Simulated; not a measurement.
# Cl10Sb2, r2SCAN: a self-consistent calculation at fixed positions

Program: an electronic-structure code (development build), plane waves with its own PAW datasets. The cell is a slab in vacuum. It was generated, and needn't be a real material.

## Input

Lengths are in Å, energies in eV and positions fractional. Keys for the starting density, mixing and convergence are left out.

```yaml
crystal:
  lattice:
    - [8.076321, 0.0, 0.0]
    - [0.074367, 7.499744, 0.0]
    - [0.0, 0.0, 21.43088937]
  atoms:
    - { symbol: Cl, position: [0.549358, 0.493757, 0.44668466] }
    - { symbol: Cl, position: [0.040289, 0.998143, 0.55015372] }
    - { symbol: Cl, position: [0.963035, 0.496225, 0.44713828] }
    - { symbol: Cl, position: [0.465133, 0.996756, 0.55078936] }
    - { symbol: Sb, position: [0.25757, 0.497295, 0.44800941] }
    - { symbol: Sb, position: [0.752687, 0.993025, 0.54838474] }
    - { symbol: Cl, position: [0.251237, 0.240639, 0.39662376] }
    - { symbol: Cl, position: [0.749076, 0.00338, 0.44357793] }
    - { symbol: Cl, position: [0.252793, 0.765399, 0.39761046] }
    - { symbol: Cl, position: [0.756717, 0.265757, 0.60298762] }
    - { symbol: Cl, position: [0.261647, 0.502965, 0.55507565] }
    - { symbol: Cl, position: [0.755011, 0.734488, 0.60337624] }
kpoints:
  mp_grid: { grid: [3, 3, 1], shift: [0.0, 0.0, 0.0] }
magnetization:
  spin_polarized: false
scf:
  occupations: { method: fermi_dirac }
  lower_state_search: "off"
hamiltonian:
  pseudopotentials: { kind: paw }
  xc: r2scan
efield:
  axis: 3
  dipole_correction: true
  amplitude: -0.264
basis:
  ecutwfc: 500
```

## Result

- Free energy: -23843.0136 eV per cell, -1986.9178 eV per atom (its zero depends on the PAW datasets)
- Energy extrapolated to zero smearing: -23843.0136 eV per cell
- Valence electrons: 100
- k-points at the start of the run: 5
- Spin: not polarised

Electrons near each atom are the smooth valence density's integral over a sphere (radii in Å: Cl 1.28, Sb 1.40). The spheres may overlap, only waves up to 11 Å⁻¹ are summed, and the values aren't ionic charges.

| Atom | Electrons |
|---|---|
| Cl 1 | 6.22 |
| Cl 2 | 6.24 |
| Cl 3 | 6.21 |
| Cl 4 | 6.24 |
| Sb 5 | 13.32 |
| Sb 6 | 13.32 |
| Cl 7 | 6.27 |
| Cl 8 | 6.24 |
| Cl 9 | 6.22 |
| Cl 10 | 6.20 |
| Cl 11 | 6.22 |
| Cl 12 | 6.24 |

Long-wave Fourier components of the smooth valence density, as the integral over the cell of the density times exp(-iG·r), in electrons:

| h k l | d, Å | Re | Im |
|---|---|---|---|
| 0 0 1 | 21.431 | -89.2 | -0.46 |
| 0 0 2 | 10.715 | 61.3 | 0.80 |
| 1 0 0 | 8.076 | -0.51 | 0.51 |
| 1 0 1 | 7.557 | -16.4 | -0.06 |
| 1 0 -1 | 7.557 | 17.5 | -0.93 |
| 0 1 0 | 7.500 | -0.32 | 0.11 |
| 0 0 3 | 7.144 | -26.5 | -0.89 |
| 0 1 1 | 7.079 | -0.40 | 10.4 |
| 0 1 -1 | 7.079 | 0.65 | -10.7 |
| 1 0 2 | 6.449 | 26.2 | -0.20 |
| 1 0 -2 | 6.449 | -27.1 | 1.17 |
| 0 1 2 | 6.144 | 1.32 | -19.5 |
| 0 1 -2 | 6.144 | -0.54 | 19.9 |
| 1 1 0 | 5.523 | 0.60 | 27.8 |

This state isn't known to be the ground state.
